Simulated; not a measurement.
# Er4As4Te4, r2SCAN: a self-consistent calculation at fixed positions

Program: an electronic-structure code (development build), plane waves with its own PAW datasets. The cell matches entry 4321154 of the Crystallography Open Database, at 0.986 times its volume per atom.

## Input

Lengths are in Å, energies in eV and positions fractional. Keys for the starting density, mixing and convergence are left out.

```yaml
crystal:
  lattice:
    - [7.41167, 0.0, 0.0]
    - [0.0, 3.988358, 0.0]
    - [0.0, 0.0, 9.707877]
  atoms:
    - { symbol: Er, position: [0.23099, 0.25, 0.34094] }
    - { symbol: Er, position: [0.26901, 0.75, 0.84094] }
    - { symbol: Er, position: [0.73099, 0.25, 0.15906] }
    - { symbol: Er, position: [0.76901, 0.75, 0.65906] }
    - { symbol: As, position: [0.09734, 0.25, 0.03964] }
    - { symbol: As, position: [0.40266, 0.75, 0.53964] }
    - { symbol: As, position: [0.59734, 0.25, 0.46036] }
    - { symbol: As, position: [0.90266, 0.75, 0.96036] }
    - { symbol: Te, position: [0.08404, 0.25, 0.64834] }
    - { symbol: Te, position: [0.41596, 0.75, 0.14834] }
    - { symbol: Te, position: [0.58404, 0.25, 0.85166] }
    - { symbol: Te, position: [0.91596, 0.75, 0.35166] }
kpoints:
  mp_grid: { grid: [3, 5, 2], shift: [0.5, 0.0, 0.5] }
magnetization:
  spin_polarized: false
scf:
  occupations: { method: cold, width: 0.1381 }
  lower_state_search: standard
hamiltonian:
  pseudopotentials: { kind: paw }
  xc: r2scan
basis:
  ecutwfc: 500
```

## Result

- Free energy: -95837.5343 eV per cell, -7986.4612 eV per atom (its zero depends on the PAW datasets)
- Energy extrapolated to zero smearing: -95837.4425 eV per cell
- Valence electrons: 212
- k-points at the start of the run: 6
- Spin: not polarised

Electrons near each atom are the smooth valence density's integral over a sphere (radii in Å: Er 1.40, As 1.40, Te 1.40). The spheres may overlap, only waves up to 11 Å⁻¹ are summed, and the values aren't ionic charges.

| Atom | Electrons |
|---|---|
| Er 1 | 19.98 |
| Er 2 | 19.98 |
| Er 3 | 19.98 |
| Er 4 | 19.98 |
| As 5 | 14.07 |
| As 6 | 14.07 |
| As 7 | 14.07 |
| As 8 | 14.07 |
| Te 9 | 14.26 |
| Te 10 | 14.26 |
| Te 11 | 14.26 |
| Te 12 | 14.26 |

Long-wave Fourier components of the smooth valence density, as its integral over the cell times exp(-iG·r), in electrons:

| h k l | d, Å | Re | Im |
|---|---|---|---|
| 1 0 1 | 5.891 | 9.07 | 0.00 |
| 1 0 -1 | 5.891 | 9.07 | 0.00 |
| 0 0 2 | 4.854 | -0.77 | 0.00 |
| 1 0 2 | 4.061 | 26.0 | 0.00 |
| 1 0 -2 | 4.061 | -26.0 | 0.00 |
| 2 0 0 | 3.706 | -26.2 | 0.00 |
| 0 1 1 | 3.689 | -30.5 | 0.00 |
| 0 1 -1 | 3.689 | 30.5 | 0.00 |
| 2 0 1 | 3.462 | 7.00 | 0.00 |
| 2 0 -1 | 3.462 | -7.00 | 0.00 |
| 1 1 1 | 3.303 | 21.4 | 0.00 |
| 1 1 -1 | 3.303 | 21.4 | 0.00 |
| 1 -1 1 | 3.303 | -21.4 | 0.00 |
| 1 -1 -1 | 3.303 | -21.4 | 0.00 |

This state isn't known to be the ground state.
